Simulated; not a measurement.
# SnB2O6Mg, r2SCAN: a self-consistent calculation at fixed positions

Program: an electronic-structure code (development build), plane waves with its own PAW datasets. The cell is a slab in vacuum. It was generated, and needn't be a real material.

## Input

Lengths are in Å, energies in eV and positions fractional. Keys for the starting density, mixing and convergence are left out.

```yaml
crystal:
  lattice:
    - [4.626941, 0.0, 0.0]
    - [2.218598, 4.005623, 0.0]
    - [0.0, 0.0, 20.85875806]
  atoms:
    - { symbol: Sn, position: [0.452694, 0.45916, 0.40750269] }
    - { symbol: B, position: [0.139847, 0.120531, 0.48210665] }
    - { symbol: B, position: [0.478438, 0.434513, 0.57467046] }
    - { symbol: O, position: [0.403127, 0.84708, 0.46432474] }
    - { symbol: O, position: [0.11435, 0.403619, 0.46581971] }
    - { symbol: O, position: [0.8642, 0.125794, 0.46265061] }
    - { symbol: O, position: [0.183347, 0.737, 0.58980909] }
    - { symbol: O, position: [0.471327, 0.173613, 0.5906711] }
    - { symbol: O, position: [0.724303, 0.445497, 0.59249731] }
    - { symbol: Mg, position: [0.801291, 0.792967, 0.5231916] }
kpoints:
  mp_grid: { grid: [5, 5, 1], shift: [0.0, 0.0, 0.0] }
magnetization:
  spin_polarized: false
scf:
  occupations: { method: fermi_dirac }
  lower_state_search: "off"
hamiltonian:
  pseudopotentials: { kind: paw }
  xc: r2scan
efield:
  axis: 3
  dipole_correction: true
  amplitude: -0.035
basis:
  ecutwfc: 500
```

## Result

- Free energy: -11688.5260 eV per cell, -1168.8526 eV per atom (its zero depends on the PAW datasets)
- Energy extrapolated to zero smearing: -11688.4672 eV per cell
- Valence electrons: 66
- k-points at the start of the run: 13
- Spin: not polarised

Electrons near each atom are the smooth valence density's integral over a sphere (radii in Å: Sn 1.40, B 1.15, O 0.95, Mg 1.40). The spheres may overlap, only waves up to 11 Å⁻¹ are summed, and the values aren't ionic charges.

| Atom | Electrons |
|---|---|
| Sn 1 | 12.29 |
| B 2 | 6.27 |
| B 3 | 6.49 |
| O 4 | 6.03 |
| O 5 | 6.05 |
| O 6 | 6.00 |
| O 7 | 5.61 |
| O 8 | 5.80 |
| O 9 | 5.82 |
| Mg 10 | 9.35 |

Long-wave Fourier components of the smooth valence density, as its integral over the cell times exp(-iG·r), in electrons:

| h k l | d, Å | Re | Im |
|---|---|---|---|
| 0 0 1 | 20.859 | -59.3 | 0.65 |
| 0 0 2 | 10.429 | 41.7 | -0.68 |
| 0 0 3 | 6.953 | -19.6 | -0.48 |
| 0 0 4 | 5.215 | 0.20 | 3.07 |
| 0 0 5 | 4.172 | 11.6 | -6.65 |
| 1 0 0 | 4.048 | -8.34 | 0.05 |
| 0 1 0 | 4.006 | -8.32 | -0.29 |
| 1 0 1 | 3.973 | 3.02 | 1.39 |
| 1 0 -1 | 3.973 | 8.97 | -2.61 |
| 1 1 0 | 3.965 | 7.01 | 6.58 |
| 0 1 1 | 3.934 | 3.92 | 2.13 |
| 0 1 -1 | 3.934 | 8.29 | -3.00 |
| 1 1 1 | 3.896 | -5.13 | -8.34 |
| 1 1 -1 | 3.896 | -4.51 | -2.40 |

This state isn't known to be the ground state.
